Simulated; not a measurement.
# Pr3Ga3Mg3, PBE: a self-consistent calculation at fixed positions

Program: an electronic-structure code (development build), plane waves with its own PAW datasets. The cell is strained, with displaced atoms. It was generated, and needn't be a real material.

## Input

Lengths are in Å, energies in eV and positions fractional. Keys for the starting density, mixing and convergence are left out.

```yaml
crystal:
  lattice:
    - [3.622209, 6.431878, -0.056438]
    - [-4.038627, 6.672297, -0.001363]
    - [-0.033366, -0.020218, 4.500907]
  atoms:
    - { symbol: Pr, position: [0.435176, 0.582744, 0.008098] }
    - { symbol: Pr, position: [0.576357, 0.990026, 0.008044] }
    - { symbol: Pr, position: [0.009554, 0.427918, 0.008144] }
    - { symbol: Ga, position: [0.98524, 0.018541, 0.996315] }
    - { symbol: Ga, position: [0.339922, 0.343075, 0.504417] }
    - { symbol: Ga, position: [0.664795, 0.672117, 0.531385] }
    - { symbol: Mg, position: [0.748373, 0.242584, 0.520978] }
    - { symbol: Mg, position: [0.228219, 0.006943, 0.470464] }
    - { symbol: Mg, position: [0.011029, 0.749097, 0.48281] }
kpoints:
  mp_grid: { grid: [3, 3, 4], shift: [0.5, 0.0, 0.5] }
magnetization:
  spin_polarized: false
scf:
  occupations: { method: fermi_dirac }
  lower_state_search: "off"
hamiltonian:
  pseudopotentials: { kind: paw }
  xc: pbe
basis:
  ecutwfc: 420
```

## Result

- Free energy: -37926.0189 eV per cell, -4214.0021 eV per atom (its zero depends on the PAW datasets)
- Energy extrapolated to zero smearing: -37925.2669 eV per cell
- Valence electrons: 108
- k-points at the start of the run: 18
- Spin: not polarised

Electrons near each atom are the smooth valence density's integral over a sphere (radii in Å: Pr 1.40, Ga 1.40, Mg 1.40). The spheres may overlap, only waves up to 11 Å⁻¹ are summed, and the values aren't ionic charges.

| Atom | Electrons |
|---|---|
| Pr 1 | 10.40 |
| Pr 2 | 10.39 |
| Pr 3 | 10.39 |
| Ga 4 | 11.99 |
| Ga 5 | 12.04 |
| Ga 6 | 12.05 |
| Mg 7 | 8.97 |
| Mg 8 | 8.94 |
| Mg 9 | 8.91 |

Long-wave Fourier components of the smooth valence density, as its integral over the cell times exp(-iG·r), in electrons:

| h k l | d, Å | Re | Im |
|---|---|---|---|
| 0 1 0 | 6.793 | 0.85 | 0.11 |
| 1 1 0 | 6.542 | 2.35 | 0.00 |
| 1 0 0 | 6.429 | 1.03 | 0.81 |
| 0 0 1 | 4.500 | -9.62 | 0.05 |
| 1 2 0 | 3.896 | 16.1 | -6.25 |
| 1 -1 0 | 3.824 | 15.3 | 1.03 |
| 0 1 1 | 3.766 | 7.21 | -2.26 |
| 0 1 -1 | 3.737 | 6.52 | 1.65 |
| 1 1 -1 | 3.724 | 3.68 | -2.42 |
| 1 0 -1 | 3.717 | 10.1 | 3.09 |
| 1 1 1 | 3.691 | 5.24 | -1.93 |
| 2 1 0 | 3.690 | 14.1 | 2.70 |
| 1 0 1 | 3.657 | 2.11 | -0.28 |
| 0 2 0 | 3.396 | 6.53 | -2.48 |

This state isn't known to be the ground state.
